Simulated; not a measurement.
# P8Na8, r2SCAN: a self-consistent calculation at fixed positions

Program: an electronic-structure code (development build), plane waves with its own PAW datasets. The cell matches entry 1528277 of the Crystallography Open Database, at 0.992 times its volume per atom.

## Input

Lengths are in Å, energies in eV and positions fractional. Keys for the starting density, mixing and convergence are left out.

```yaml
crystal:
  lattice:
    - [6.02218364, 0.0, 0.0]
    - [0.0, 5.62821833, 0.0]
    - [0.0, 0.0, 10.11543333]
  atoms:
    - { symbol: P, position: [0.4287, 0.402, 0.1341] }
    - { symbol: P, position: [0.0713, 0.598, 0.6341] }
    - { symbol: P, position: [0.9287, 0.098, 0.8659] }
    - { symbol: P, position: [0.5713, 0.902, 0.3659] }
    - { symbol: P, position: [0.3086, 0.1404, 0.2838] }
    - { symbol: P, position: [0.1914, 0.8596, 0.7838] }
    - { symbol: P, position: [0.8086, 0.3596, 0.7162] }
    - { symbol: P, position: [0.6914, 0.6404, 0.2162] }
    - { symbol: Na, position: [0.4174, 0.9089, 0.0318] }
    - { symbol: Na, position: [0.0826, 0.0911, 0.5318] }
    - { symbol: Na, position: [0.9174, 0.5911, 0.9682] }
    - { symbol: Na, position: [0.5826, 0.4089, 0.4682] }
    - { symbol: Na, position: [0.1338, 0.6367, 0.3313] }
    - { symbol: Na, position: [0.3662, 0.3633, 0.8313] }
    - { symbol: Na, position: [0.6338, 0.8633, 0.6687] }
    - { symbol: Na, position: [0.8662, 0.1367, 0.1687] }
kpoints:
  mp_grid: { grid: [3, 3, 2], shift: [0.5, 0.0, 0.0] }
magnetization:
  spin_polarized: false
scf:
  occupations: { method: fermi_dirac }
  lower_state_search: "off"
hamiltonian:
  pseudopotentials: { kind: paw }
  xc: r2scan
basis:
  ecutwfc: 500
```

## Result

- Free energy: -17990.3815 eV per cell, -1124.3988 eV per atom (its zero depends on the PAW datasets)
- Energy extrapolated to zero smearing: -17990.3811 eV per cell
- Valence electrons: 112
- k-points at the start of the run: 8
- Spin: not polarised

Electrons near each atom are the smooth valence density's integral over a sphere (radii in Å: P 1.39, Na 1.40). The spheres may overlap, only waves up to 11 Å⁻¹ are summed, and the values aren't ionic charges.

| Atom | Electrons |
|---|---|
| P 1 | 4.64 |
| P 2 | 4.64 |
| P 3 | 4.64 |
| P 4 | 4.64 |
| P 5 | 4.70 |
| P 6 | 4.70 |
| P 7 | 4.70 |
| P 8 | 4.70 |
| Na 9 | 8.28 |
| Na 10 | 8.28 |
| Na 11 | 8.28 |
| Na 12 | 8.28 |
| Na 13 | 8.26 |
| Na 14 | 8.26 |
| Na 15 | 8.26 |
| Na 16 | 8.26 |

Long-wave Fourier components of the smooth valence density, as its integral over the cell times exp(-iG·r), in electrons:

| h k l | d, Å | Re | Im |
|---|---|---|---|
| 1 0 1 | 5.175 | 0.00 | 1.88 |
| 1 0 -1 | 5.175 | 0.00 | -1.88 |
| 0 0 2 | 5.058 | -2.08 | 0.00 |
| 0 1 1 | 4.918 | 0.00 | 1.89 |
| 0 1 -1 | 4.918 | 0.00 | 1.89 |
| 1 1 0 | 4.112 | 0.00 | -0.66 |
| 1 -1 0 | 4.112 | 0.00 | -0.66 |
| 1 0 2 | 3.873 | 12.4 | 0.00 |
| 1 0 -2 | 3.873 | -12.4 | 0.00 |
| 1 1 1 | 3.809 | -8.75 | -6.18 |
| 1 1 -1 | 3.809 | -8.75 | 6.18 |
| 1 -1 1 | 3.809 | -8.75 | 6.18 |
| 1 -1 -1 | 3.809 | -8.75 | -6.18 |
| 0 1 2 | 3.762 | 0.00 | -14.1 |

This state isn't known to be the ground state.
